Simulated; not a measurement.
# Hg4La3Ce, a composed functional: a self-consistent calculation at fixed positions

Program: an electronic-structure code (development build), plane waves with its own PAW datasets. The cell is a crystal's, with a point defect. It was generated, and needn't be a real material.

## Input

Lengths are in Å, energies in eV and positions fractional. Keys for the starting density, mixing and convergence are left out.

```yaml
crystal:
  lattice:
    - [3.777252, 0.071753, -3.841607]
    - [0.008675, 7.770945, -0.13483]
    - [3.849386, -0.063077, 3.913741]
  atoms:
    - { symbol: Hg, position: [0.960852, 0.967922, 0.024391] }
    - { symbol: Hg, position: [0.980155, 0.490866, 0.022776] }
    - { symbol: Hg, position: [0.442469, 0.0235, 0.490437] }
    - { symbol: Hg, position: [0.491886, 0.526271, 0.469457] }
    - { symbol: La, position: [0.949404, 0.206973, 0.5831] }
    - { symbol: Ce, position: [0.962946, 0.775686, 0.509945] }
    - { symbol: La, position: [0.471728, 0.288441, 0.001452] }
    - { symbol: La, position: [0.494559, 0.770354, 0.988628] }
kpoints:
  mp_grid: { grid: [4, 3, 4], shift: [0.5, 0.5, 0.0] }
magnetization:
  spin_polarized: false
scf:
  occupations: { method: fermi_dirac }
  lower_state_search: "off"
hamiltonian:
  pseudopotentials: { kind: paw }
  xc: { exchange: { pbe: 0.76, b88: 0.24 }, correlation: lyp }
basis:
  ecutwfc: 420
```

## Result

- Free energy: -80565.1179 eV per cell, -10070.6397 eV per atom (its zero depends on the PAW datasets)
- Energy extrapolated to zero smearing: -80564.8701 eV per cell
- Valence electrons: 125
- k-points at the start of the run: 24
- Spin: not polarised

Electrons near each atom are the smooth valence density's integral over a sphere (radii in Å: Hg 1.40, La 1.40, Ce 1.40). The spheres may overlap, only waves up to 11 Å⁻¹ are summed, and the values aren't ionic charges.

| Atom | Electrons |
|---|---|
| Hg 1 | 18.78 |
| Hg 2 | 18.69 |
| Hg 3 | 18.74 |
| Hg 4 | 18.68 |
| La 5 | 8.29 |
| Ce 6 | 9.36 |
| La 7 | 8.25 |
| La 8 | 8.25 |

Long-wave Fourier components of the smooth valence density, as its integral over the cell times exp(-iG·r), in electrons:

| h k l | d, Å | Re | Im |
|---|---|---|---|
| 0 1 0 | 7.767 | 2.79 | 4.33 |
| 0 0 1 | 5.488 | 0.08 | -4.48 |
| 1 0 0 | 5.385 | 0.91 | 2.15 |
| 0 1 -1 | 4.531 | -7.18 | -2.70 |
| 1 1 0 | 4.481 | 1.94 | 0.78 |
| 0 1 1 | 4.435 | -1.19 | 3.33 |
| 1 -1 0 | 4.373 | 5.82 | -4.46 |
| 0 2 0 | 3.884 | 35.4 | 1.65 |
| 1 0 -1 | 3.875 | 35.9 | 5.09 |
| 1 0 1 | 3.813 | 34.6 | 9.28 |
| 1 1 -1 | 3.517 | -5.60 | 6.42 |
| 1 1 1 | 3.426 | -1.11 | 5.42 |
| 1 -1 -1 | 3.421 | 0.38 | 6.86 |
| 1 -1 1 | 3.419 | -4.35 | 2.73 |

This state isn't known to be the ground state.
